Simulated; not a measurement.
# B4La10N12, BLYP: a self-consistent calculation at fixed positions

Program: an electronic-structure code (development build), plane waves with its own PAW datasets. The cell is strained, with displaced atoms. It was generated, and needn't be a real material.

## Input

Lengths are in Å, energies in eV and positions fractional. Keys for the starting density, mixing and convergence are left out.

```yaml
crystal:
  lattice:
    - [0.026484, 7.287511, 0.01734]
    - [6.401505, -1.79925, -0.009424]
    - [2.576341, 3.632221, -8.93838]
  atoms:
    - { symbol: B, position: [0.173021, 0.874224, 0.589615] }
    - { symbol: B, position: [0.684975, 0.876314, 0.580414] }
    - { symbol: B, position: [0.336475, 0.111895, 0.42127] }
    - { symbol: B, position: [0.812857, 0.110209, 0.423628] }
    - { symbol: La, position: [0.486542, 0.75853, 0.383644] }
    - { symbol: La, position: [0.996479, 0.748964, 0.37435] }
    - { symbol: La, position: [0.995824, 0.235935, 0.627468] }
    - { symbol: La, position: [0.500091, 0.2511, 0.624327] }
    - { symbol: La, position: [0.26128, 0.613318, 0.819948] }
    - { symbol: La, position: [0.740411, 0.628958, 0.806427] }
    - { symbol: La, position: [0.248582, 0.376618, 0.184945] }
    - { symbol: La, position: [0.754563, 0.378719, 0.177745] }
    - { symbol: "N", position: [0.393052, 0.044675, 0.249595] }
    - { symbol: "N", position: [0.877818, 0.049715, 0.265373] }
    - { symbol: "N", position: [0.131626, 0.958211, 0.739626] }
    - { symbol: "N", position: [0.614768, 0.931447, 0.730416] }
    - { symbol: "N", position: [0.124782, 0.677585, 0.083535] }
    - { symbol: "N", position: [0.631498, 0.70442, 0.076677] }
    - { symbol: "N", position: [0.379917, 0.307395, 0.91714] }
    - { symbol: "N", position: [0.872627, 0.322865, 0.913799] }
    - { symbol: La, position: [0.016242, 0.016167, 0.984964] }
    - { symbol: La, position: [0.482073, 0.994264, 0.000496] }
    - { symbol: "N", position: [0.393738, 0.334366, 0.40584] }
    - { symbol: "N", position: [0.881236, 0.340068, 0.404857] }
    - { symbol: "N", position: [0.119038, 0.672265, 0.586685] }
    - { symbol: "N", position: [0.61422, 0.627652, 0.592674] }
kpoints:
  mp_grid: { grid: [3, 3, 2], shift: [0.5, 0.5, 0.5] }
magnetization:
  spin_polarized: false
scf:
  occupations: { method: fermi_dirac }
  lower_state_search: "off"
hamiltonian:
  pseudopotentials: { kind: paw }
  xc: blyp
basis:
  ecutwfc: 420
```

## Result

- Free energy: -67972.9932 eV per cell, -2614.3459 eV per atom (its zero depends on the PAW datasets)
- Energy extrapolated to zero smearing: -67972.9558 eV per cell
- Valence electrons: 182
- k-points at the start of the run: 9
- Spin: not polarised

Electrons near each atom are the smooth valence density's integral over a sphere (radii in Å: B 1.15, La 1.40, N 1.02). The spheres may overlap, only waves up to 11 Å⁻¹ are summed, and the values aren't ionic charges.

| Atom | Electrons |
|---|---|
| B 1 | 4.16 |
| B 2 | 3.67 |
| B 3 | 3.67 |
| B 4 | 3.78 |
| La 5 | 8.27 |
| La 6 | 8.26 |
| La 7 | 8.23 |
| La 8 | 8.33 |
| La 9 | 8.27 |
| La 10 | 8.28 |
| La 11 | 8.24 |
| La 12 | 8.24 |
| N 13 | 4.85 |
| N 14 | 4.89 |
| N 15 | 4.93 |
| N 16 | 5.00 |
| N 17 | 4.74 |
| N 18 | 4.68 |
| N 19 | 4.78 |
| N 20 | 4.70 |
| La 21 | 8.28 |
| La 22 | 8.30 |
| N 23 | 5.09 |
| N 24 | 5.06 |
| N 25 | 5.22 |
| N 26 | 5.01 |

Long-wave Fourier components of the smooth valence density, as its integral over the cell times exp(-iG·r), in electrons:

| h k l | d, Å | Re | Im |
|---|---|---|---|
| 0 0 1 | 8.945 | -2.81 | 1.70 |
| 1 0 1 | 6.692 | 0.18 | -3.20 |
| 1 0 0 | 6.364 | -1.96 | -1.34 |
| 0 1 0 | 6.159 | 1.29 | -0.22 |
| 0 1 1 | 5.889 | -5.76 | -1.08 |
| 1 -1 0 | 5.486 | -0.07 | -0.74 |
| 1 -1 1 | 4.945 | -0.18 | 5.08 |
| 1 0 2 | 4.716 | 0.45 | -0.40 |
| 0 1 -1 | 4.523 | 6.80 | -0.91 |
| 0 0 2 | 4.473 | -0.78 | -0.03 |
| 1 -1 -1 | 4.447 | -0.17 | -3.30 |
| 1 0 -1 | 4.383 | 0.24 | -1.34 |
| 0 1 2 | 4.214 | -1.05 | 0.87 |
| 1 1 1 | 4.207 | 0.19 | -0.32 |

This state isn't known to be the ground state.
